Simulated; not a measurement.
# FeO6H6, PBE: a self-consistent calculation at fixed positions

Program: an electronic-structure code (development build), plane waves with its own PAW datasets. The system is an isolated atom, molecule or cluster in a periodic box.

## Input

Lengths are in Å, energies in eV and positions fractional. Keys for the starting density, mixing and convergence are left out.

```yaml
crystal:
  lattice:
    - [15.29775, 0.0, 0.0]
    - [0.0, 15.29775, 0.0]
    - [0.0, 0.0, 15.29775]
  atoms:
    - { symbol: Fe, position: [0.5, 0.5, 0.5], spin: 4 }
    - { symbol: O, position: [0.62542889, 0.5, 0.5] }
    - { symbol: H, position: [0.652230216, 0.5, 0.557524799] }
    - { symbol: O, position: [0.5, 0.62542889, 0.5] }
    - { symbol: H, position: [0.5, 0.652230216, 0.557524799] }
    - { symbol: O, position: [0.37457111, 0.5, 0.5] }
    - { symbol: H, position: [0.347769784, 0.5, 0.557524799] }
    - { symbol: O, position: [0.5, 0.37457111, 0.5] }
    - { symbol: H, position: [0.5, 0.347769784, 0.557524799] }
    - { symbol: O, position: [0.5, 0.5, 0.62542889] }
    - { symbol: H, position: [0.5, 0.557524799, 0.652230216] }
    - { symbol: O, position: [0.5, 0.5, 0.37457111] }
    - { symbol: H, position: [0.5, 0.557524799, 0.347769784] }
kpoints:
  mp_grid: { grid: [1, 1, 1], shift: [0.0, 0.0, 0.0] }
magnetization:
  spin_polarized: true
scf:
  occupations: { method: fermi_dirac }
hamiltonian:
  pseudopotentials: { kind: paw }
  xc: pbe
basis:
  ecutwfc: 420
```

## Result

- Free energy: -7974.0021 eV per cell, -613.3848 eV per atom (its zero depends on the PAW datasets)
- Energy extrapolated to zero smearing: -7973.9679 eV per cell
- Valence electrons: 58
- k-points at the start of the run: 1
- Spin: collinear
- Total spin moment of the cell: about 4.0 μB

Electrons near each atom are the smooth valence density's integral over a sphere (radii in Å: Fe 1.40, O 0.95, H 0.66). The spheres may overlap, only waves up to 11 Å⁻¹ are summed, and the values aren't ionic charges. The spin moments are the program's own, from other spheres that don't overlap.

| Atom | Electrons | Spin moment, μB |
|---|---|---|
| Fe 1 | 16.58 | 2.20 |
| O 2 | 5.69 | 0.10 |
| H 3 | 1.04 | 0.00 |
| O 4 | 5.70 | 0.08 |
| H 5 | 1.04 | 0.00 |
| O 6 | 5.69 | 0.10 |
| H 7 | 1.04 | 0.00 |
| O 8 | 5.68 | 0.13 |
| H 9 | 1.03 | 0.00 |
| O 10 | 5.74 | 0.02 |
| H 11 | 1.05 | 0.00 |
| O 12 | 5.70 | 0.10 |
| H 13 | 1.03 | 0.00 |

Long-wave Fourier components of the smooth valence density, as its integral over the cell times exp(-iG·r), in electrons:

| h k l | d, Å | Re | Im |
|---|---|---|---|
| 0 0 1 | 15.298 | -52.6 | 1.05 |
| 0 1 0 | 15.298 | -52.8 | 0.54 |
| 1 0 0 | 15.298 | -52.8 | 0.00 |
| 0 1 1 | 10.817 | 47.6 | -1.19 |
| 0 1 -1 | 10.817 | 47.6 | 0.50 |
| 1 0 1 | 10.817 | 47.6 | -0.85 |
| 1 0 -1 | 10.817 | 47.6 | 0.85 |
| 1 1 0 | 10.817 | 47.7 | -0.52 |
| 1 -1 0 | 10.817 | 47.7 | 0.52 |
| 1 1 1 | 8.832 | -42.7 | 0.99 |
| 1 1 -1 | 8.832 | -42.8 | -0.32 |
| 1 -1 1 | 8.832 | -42.8 | 0.32 |
| 1 -1 -1 | 8.832 | -42.7 | -0.99 |
| 0 0 2 | 7.649 | 40.0 | -1.83 |

This state isn't known to be the ground state.
